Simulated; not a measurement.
# La4Pb2Zn10, r2SCAN: a self-consistent calculation at fixed positions

Program: an electronic-structure code (development build), plane waves with its own PAW datasets. The cell is disordered. It was generated, and needn't be a real material.

## Input

Lengths are in Å, energies in eV and positions fractional. Keys for the starting density, mixing and convergence are left out.

```yaml
crystal:
  lattice:
    - [7.61422, -0.425478, -0.413254]
    - [0.930821, 6.615746, -0.834174]
    - [1.056826, -0.211178, 7.662556]
  atoms:
    - { symbol: La, position: [0.672851, 0.830177, 0.630713] }
    - { symbol: La, position: [0.682338, 0.476546, 0.241259] }
    - { symbol: La, position: [0.189528, 0.86809, 0.239272] }
    - { symbol: La, position: [0.943292, 0.10717, 0.919842] }
    - { symbol: Pb, position: [0.514596, 0.188082, 0.941806] }
    - { symbol: Pb, position: [0.268859, 0.409556, 0.324287] }
    - { symbol: Zn, position: [0.318597, 0.368137, 0.660902] }
    - { symbol: Zn, position: [0.005355, 0.273258, 0.567261] }
    - { symbol: Zn, position: [0.277161, 0.992918, 0.657913] }
    - { symbol: Zn, position: [0.707475, 0.47873, 0.844354] }
    - { symbol: Zn, position: [0.648183, 0.268254, 0.566511] }
    - { symbol: Zn, position: [0.206304, 0.424073, 0.986851] }
    - { symbol: Zn, position: [0.605257, 0.821446, 0.028308] }
    - { symbol: Zn, position: [0.934014, 0.67255, 0.995927] }
    - { symbol: Zn, position: [0.334623, 0.711132, 0.846712] }
    - { symbol: Zn, position: [0.523404, 0.082899, 0.301513] }
kpoints:
  mp_grid: { grid: [3, 3, 3], shift: [0.5, 0.5, 0.5] }
magnetization:
  spin_polarized: false
scf:
  occupations: { method: gaussian, width: 0.1319 }
  lower_state_search: "off"
hamiltonian:
  pseudopotentials: { kind: paw }
  xc: r2scan
basis:
  ecutwfc: 500
```

## Result

- Free energy: -82156.7866 eV per cell, -5134.7992 eV per atom (its zero depends on the PAW datasets)
- Energy extrapolated to zero smearing: -82156.7537 eV per cell
- Valence electrons: 192
- k-points at the start of the run: 14
- Spin: not polarised

Electrons near each atom are the smooth valence density's integral over a sphere (radii in Å: La 1.40, Pb 1.40, Zn 1.40). The spheres may overlap, only waves up to 11 Å⁻¹ are summed, and the values aren't ionic charges.

| Atom | Electrons |
|---|---|
| La 1 | 8.24 |
| La 2 | 8.27 |
| La 3 | 8.15 |
| La 4 | 8.26 |
| Pb 5 | 12.27 |
| Pb 6 | 12.18 |
| Zn 7 | 11.32 |
| Zn 8 | 11.08 |
| Zn 9 | 11.20 |
| Zn 10 | 11.44 |
| Zn 11 | 11.37 |
| Zn 12 | 11.41 |
| Zn 13 | 11.45 |
| Zn 14 | 11.35 |
| Zn 15 | 11.28 |
| Zn 16 | 11.30 |

Long-wave Fourier components of the smooth valence density, as its integral over the cell times exp(-iG·r), in electrons:

| h k l | d, Å | Re | Im |
|---|---|---|---|
| 0 0 1 | 7.636 | 19.0 | 21.4 |
| 1 0 0 | 7.571 | -27.5 | -9.42 |
| 0 1 0 | 6.640 | -11.0 | -21.6 |
| 1 0 1 | 5.657 | 0.50 | 7.82 |
| 0 1 -1 | 5.396 | -13.2 | 29.9 |
| 1 1 0 | 5.265 | -14.5 | 7.13 |
| 1 0 -1 | 5.133 | 1.85 | 7.40 |
| 1 -1 0 | 4.757 | -5.21 | -2.82 |
| 0 1 1 | 4.697 | -4.43 | 26.0 |
| 1 1 -1 | 4.424 | -22.1 | -1.43 |
| 1 -1 1 | 4.365 | -3.91 | 2.76 |
| 1 1 1 | 4.250 | 7.28 | 17.5 |
| 0 0 2 | 3.818 | 10.9 | 2.24 |
| 2 0 0 | 3.785 | -17.8 | -14.3 |

This state isn't known to be the ground state.
